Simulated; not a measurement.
# FeCl3Sr, a composed functional: a self-consistent calculation at fixed positions

Program: an electronic-structure code (development build), plane waves with its own PAW datasets. The cell is a known structure type with other elements put in, then strained and with its atoms displaced. It was generated, and needn't be a real material.

## Input

Lengths are in Å, energies in eV and positions fractional. Keys for the starting density, mixing and convergence are left out.

```yaml
crystal:
  lattice:
    - [4.845021, 0.036277, 0.025325]
    - [0.036277, 4.899664, 0.025803]
    - [0.025325, 0.025803, 4.876186]
  atoms:
    - { symbol: Fe, position: [0.482754, 0.491933, 0.501162] }
    - { symbol: Cl, position: [0.496896, 0.52622, 0.034406] }
    - { symbol: Cl, position: [0.013158, 0.469819, 0.480159] }
    - { symbol: Cl, position: [0.449211, 0.984306, 0.481011] }
    - { symbol: Sr, position: [0.959396, 0.982993, 0.039741] }
kpoints:
  mp_grid: { grid: [4, 4, 4], shift: [0.5, 0.5, 0.0] }
magnetization:
  spin_polarized: false
scf:
  occupations: { method: fermi_dirac, width: 0.0112 }
  lower_state_search: "off"
hamiltonian:
  pseudopotentials: { kind: paw }
  xc: { exchange: r2scan, correlation: pbe }
basis:
  ecutwfc: 500
```

## Result

- Free energy: -11297.1353 eV per cell, -2259.4271 eV per atom (its zero depends on the PAW datasets)
- Energy extrapolated to zero smearing: -11297.1352 eV per cell
- Valence electrons: 47
- k-points at the start of the run: 32
- Spin: not polarised

Electrons near each atom are the smooth valence density's integral over a sphere (radii in Å: Fe 1.40, Cl 1.28, Sr 1.40). The spheres may overlap, only waves up to 11 Å⁻¹ are summed, and the values aren't ionic charges.

| Atom | Electrons |
|---|---|
| Fe 1 | 15.61 |
| Cl 2 | 6.33 |
| Cl 3 | 6.33 |
| Cl 4 | 6.31 |
| Sr 5 | 7.85 |

Long-wave Fourier components of the smooth valence density, as its integral over the cell times exp(-iG·r), in electrons:

| h k l | d, Å | Re | Im |
|---|---|---|---|
| 0 1 0 | 4.899 | -12.5 | 0.45 |
| 0 0 1 | 4.876 | -12.8 | -4.15 |
| 1 0 0 | 4.844 | -12.4 | -2.04 |
| 0 1 1 | 3.474 | 13.6 | 1.74 |
| 1 1 0 | 3.470 | 13.3 | 1.04 |
| 1 0 1 | 3.454 | 13.0 | 3.70 |
| 0 1 -1 | 3.438 | 13.0 | 2.75 |
| 1 -1 0 | 3.420 | 13.4 | 2.46 |
| 1 0 -1 | 3.419 | 12.7 | 4.72 |
| 1 1 1 | 2.847 | 2.27 | 0.04 |
| 1 1 -1 | 2.808 | 1.96 | 1.71 |
| 1 -1 -1 | 2.800 | 1.87 | 1.25 |
| 1 -1 1 | 2.800 | 2.47 | -0.53 |
| 0 2 0 | 2.450 | 20.4 | 2.35 |

This state isn't known to be the ground state.
